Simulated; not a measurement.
# Cu2O4H4, PBE +U: a self-consistent calculation at fixed positions

Program: an electronic-structure code (development build), plane waves with its own PAW datasets. The cell is a known structure type with other elements put in, at an estimated volume. It was generated, and needn't be a real material.

## Input

Lengths are in Å, energies in eV and positions fractional. Keys for the starting density, mixing and convergence are left out.

```yaml
crystal:
  lattice:
    - [3.149242, 0.0, 4.639059]
    - [-1.574621, 2.727326, 0.0]
    - [3.149242, 0.0, -4.639059]
  atoms:
    - { symbol: Cu, position: [0.0, 0.0, 0.0], spin: 1.0 }
    - { symbol: Cu, position: [0.5, 0.0, 0.5], spin: 1.0 }
    - { symbol: O, position: [0.2743, 0.6667, 0.059] }
    - { symbol: O, position: [0.7743, 0.6667, 0.559] }
    - { symbol: O, position: [0.2257, 0.3333, 0.441] }
    - { symbol: O, position: [0.7257, 0.3333, 0.941] }
    - { symbol: H, position: [0.3935, 0.6667, 0.9398] }
    - { symbol: H, position: [0.8935, 0.6667, 0.4398] }
    - { symbol: H, position: [0.1065, 0.3333, 0.5602] }
    - { symbol: H, position: [0.6065, 0.3333, 0.0602] }
kpoints:
  mp_grid: { grid: [4, 7, 4], shift: [0.0, 0.0, 0.0] }
magnetization:
  spin_polarized: true
scf:
  occupations: { method: tetrahedron }
hamiltonian:
  pseudopotentials: { kind: paw }
  xc: pbe
  hubbard:
    projectors: all-electron-ortho-atomic
    sites: [{ species: Cu, l: d, u_eff: 2.8 }, { species: O, l: p, u_eff: 0.0 }]
    v: [{ species: [Cu, O], l: [d, p], v: 1.25, r_cut: 2.489 }]
basis:
  ecutwfc: 420
```

## Result

- Free energy: -15578.6447 eV per cell, -1557.8645 eV per atom (its zero depends on the PAW datasets)
- Valence electrons: 66
- k-points at the start of the run: 58 (the crystal's symmetry wasn't imposed)
- Spin: collinear
- Total spin moment of the cell: about 2.0 μB

Electrons near each atom are the smooth valence density's integral over a sphere (radii in Å: Cu 1.40, O 0.95, H 0.66). The spheres may overlap, only waves up to 11 Å⁻¹ are summed, and the values aren't ionic charges. The spin moments are the program's own, from other spheres that don't overlap.

| Atom | Electrons | Spin moment, μB |
|---|---|---|
| Cu 1 | 18.81 | 0.64 |
| Cu 2 | 18.81 | 0.64 |
| O 3 | 5.72 | 0.09 |
| O 4 | 5.72 | 0.09 |
| O 5 | 5.72 | 0.09 |
| O 6 | 5.72 | 0.09 |
| H 7 | 0.77 | 0.00 |
| H 8 | 0.77 | 0.00 |
| H 9 | 0.77 | 0.00 |
| H 10 | 0.77 | 0.00 |

Long-wave Fourier components of the smooth valence density, as its integral over the cell times exp(-iG·r), in electrons:

| h k l | d, Å | Re | Im |
|---|---|---|---|
| 1 0 -1 | 4.639 | 35.3 | 0.00 |
| 0 1 0 | 2.727 | 18.5 | 0.00 |
| 1 0 1 | 2.727 | 18.5 | 0.00 |
| 1 -1 1 | 2.727 | 18.5 | 0.00 |
| 1 1 -1 | 2.351 | 37.4 | 0.00 |
| 1 -1 -1 | 2.351 | 11.9 | 0.00 |
| 0 0 2 | 2.351 | 37.4 | 0.00 |
| 0 1 -2 | 2.351 | 11.9 | 0.00 |
| 2 0 0 | 2.351 | 11.9 | 0.00 |
| 2 -1 0 | 2.351 | 37.4 | 0.00 |
| 2 0 -2 | 2.320 | 13.2 | 0.00 |
| 1 1 -2 | 2.207 | -0.11 | 0.00 |
| 2 -1 -1 | 2.207 | 0.11 | 0.00 |
| 0 1 1 | 2.013 | -0.04 | 0.00 |

This state isn't known to be the ground state.
